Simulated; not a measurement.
# Pd4Lu4Pb2, a composed functional: a self-consistent calculation at fixed positions

Program: an electronic-structure code (development build), plane waves with its own PAW datasets. The cell is strained, with displaced atoms. It was generated, and needn't be a real material.

## Input

Lengths are in Å, energies in eV and positions fractional. Keys for the starting density, mixing and convergence are left out.

```yaml
crystal:
  lattice:
    - [7.62544, 0.076755, -0.134457]
    - [0.076755, 7.468397, 0.131168]
    - [-0.062219, 0.060697, 3.50685]
  atoms:
    - { symbol: Pd, position: [0.394662, 0.86495, 0.030646] }
    - { symbol: Pd, position: [0.141657, 0.364922, 0.019561] }
    - { symbol: Pd, position: [0.626181, 0.137484, 0.042311] }
    - { symbol: Pd, position: [0.913086, 0.658006, 0.985319] }
    - { symbol: Lu, position: [0.188721, 0.658899, 0.561581] }
    - { symbol: Lu, position: [0.346334, 0.126684, 0.427449] }
    - { symbol: Lu, position: [0.839364, 0.345561, 0.521034] }
    - { symbol: Lu, position: [0.675347, 0.822162, 0.404419] }
    - { symbol: Pb, position: [0.002108, 0.977611, 0.017844] }
    - { symbol: Pb, position: [0.506585, 0.535455, 0.001988] }
kpoints:
  mp_grid: { grid: [3, 3, 5], shift: [0.0, 0.5, 0.5] }
magnetization:
  spin_polarized: false
scf:
  occupations: { method: fermi_dirac }
  lower_state_search: "off"
hamiltonian:
  pseudopotentials: { kind: paw }
  xc: { exchange: b88, correlation: lda }
basis:
  ecutwfc: 420
```

## Result

- Free energy: -111667.2900 eV per cell, -11166.7290 eV per atom (its zero depends on the PAW datasets)
- Energy extrapolated to zero smearing: -111667.2222 eV per cell
- Valence electrons: 200
- k-points at the start of the run: 23
- Spin: not polarised

Electrons near each atom are the smooth valence density's integral over a sphere (radii in Å: Pd 1.40, Lu 1.40, Pb 1.40). The spheres may overlap, only waves up to 11 Å⁻¹ are summed, and the values aren't ionic charges.

| Atom | Electrons |
|---|---|
| Pd 1 | 17.84 |
| Pd 2 | 17.50 |
| Pd 3 | 17.57 |
| Pd 4 | 17.70 |
| Lu 5 | 23.12 |
| Lu 6 | 23.17 |
| Lu 7 | 22.92 |
| Lu 8 | 23.20 |
| Pb 9 | 12.31 |
| Pb 10 | 12.33 |

Long-wave Fourier components of the smooth valence density, as its integral over the cell times exp(-iG·r), in electrons:

| h k l | d, Å | Re | Im |
|---|---|---|---|
| 1 0 0 | 7.621 | -2.73 | -2.59 |
| 0 1 0 | 7.464 | 2.64 | 10.4 |
| 1 1 0 | 5.390 | -29.4 | -0.28 |
| 1 -1 0 | 5.276 | -32.4 | 1.08 |
| 2 0 0 | 3.810 | -15.4 | 3.71 |
| 0 2 0 | 3.732 | -21.0 | -4.01 |
| 0 0 1 | 3.504 | 0.84 | -16.8 |
| 2 1 0 | 3.423 | 15.3 | 8.40 |
| 1 2 0 | 3.380 | -28.4 | -0.47 |
| 2 -1 0 | 3.365 | -9.28 | 2.79 |
| 1 -2 0 | 3.324 | 21.7 | -19.4 |
| 1 0 -1 | 3.228 | -5.51 | -17.7 |
| 0 1 1 | 3.216 | -0.64 | -16.2 |
| 1 0 1 | 3.141 | 6.28 | 14.6 |

This state isn't known to be the ground state.
